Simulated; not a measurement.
# Li2P2S6Rh, r2SCAN: a self-consistent calculation at fixed positions

Program: an electronic-structure code (development build), plane waves with its own PAW datasets. The cell is a crystal's, with a point defect. It was generated, and needn't be a real material.

## Input

Lengths are in Å, energies in eV and positions fractional. Keys for the starting density, mixing and convergence are left out.

```yaml
crystal:
  lattice:
    - [5.363378, 3.683925, -0.162069]
    - [5.356593, -3.673161, -0.190275]
    - [3.828926, -0.017689, -5.530634]
  atoms:
    - { symbol: Li, position: [0.223976, 0.75758, 0.024891] }
    - { symbol: Li, position: [0.762753, 0.235431, 0.990062] }
    - { symbol: P, position: [0.14558, 0.155899, 0.398252] }
    - { symbol: P, position: [0.819076, 0.849711, 0.588316] }
    - { symbol: S, position: [0.76477, 0.20166, 0.511766] }
    - { symbol: S, position: [0.23727, 0.781733, 0.471614] }
    - { symbol: S, position: [0.19364, 0.209495, 0.664542] }
    - { symbol: S, position: [0.805287, 0.789872, 0.325792] }
    - { symbol: S, position: [0.33458, 0.29889, 0.060583] }
    - { symbol: S, position: [0.69855, 0.671669, 0.948163] }
    - { symbol: Rh, position: [0.934115, 0.55747, 0.141156] }
kpoints:
  mp_grid: { grid: [3, 3, 4], shift: [0.5, 0.5, 0.5] }
magnetization:
  spin_polarized: false
scf:
  occupations: { method: fermi_dirac }
  lower_state_search: "off"
hamiltonian:
  pseudopotentials: { kind: paw }
  xc: r2scan
total_charge: 2
basis:
  ecutwfc: 500
```

## Result

- Free energy: -13793.2061 eV per cell, -1253.9278 eV per atom (its zero depends on the PAW datasets)
- Energy extrapolated to zero smearing: -13793.0860 eV per cell
- Valence electrons: 67
- k-points at the start of the run: 18
- Spin: not polarised

Electrons near each atom are the smooth valence density's integral over a sphere (radii in Å: Li 1.40, P 1.39, S 1.32, Rh 1.40). The spheres may overlap, only waves up to 11 Å⁻¹ are summed, and the values aren't ionic charges.

| Atom | Electrons |
|---|---|
| Li 1 | 2.72 |
| Li 2 | 2.49 |
| P 3 | 5.50 |
| P 4 | 5.41 |
| S 5 | 5.52 |
| S 6 | 5.21 |
| S 7 | 5.17 |
| S 8 | 5.63 |
| S 9 | 5.55 |
| S 10 | 5.62 |
| Rh 11 | 16.51 |

Long-wave Fourier components of the smooth valence density, as its integral over the cell times exp(-iG·r), in electrons:

| h k l | d, Å | Re | Im |
|---|---|---|---|
| 1 0 0 | 5.611 | 17.9 | 6.48 |
| 0 1 0 | 5.577 | -8.22 | 4.87 |
| 0 0 1 | 5.402 | 3.20 | -12.5 |
| 1 1 1 | 5.202 | -10.3 | 10.0 |
| 0 1 1 | 4.975 | -10.4 | 13.0 |
| 1 0 1 | 4.950 | 4.57 | -6.23 |
| 1 1 0 | 4.307 | -15.4 | -0.24 |
| 1 -1 0 | 3.679 | -0.88 | -9.09 |
| 1 1 2 | 3.361 | 13.8 | 12.8 |
| 1 0 -1 | 3.310 | -1.94 | 11.3 |
| 0 1 -1 | 3.289 | -18.2 | -5.56 |
| 2 1 1 | 3.210 | -2.44 | 4.43 |
| 1 2 1 | 3.204 | 9.99 | -10.2 |
| 1 -1 -1 | 3.052 | 2.82 | -12.5 |

This state isn't known to be the ground state.
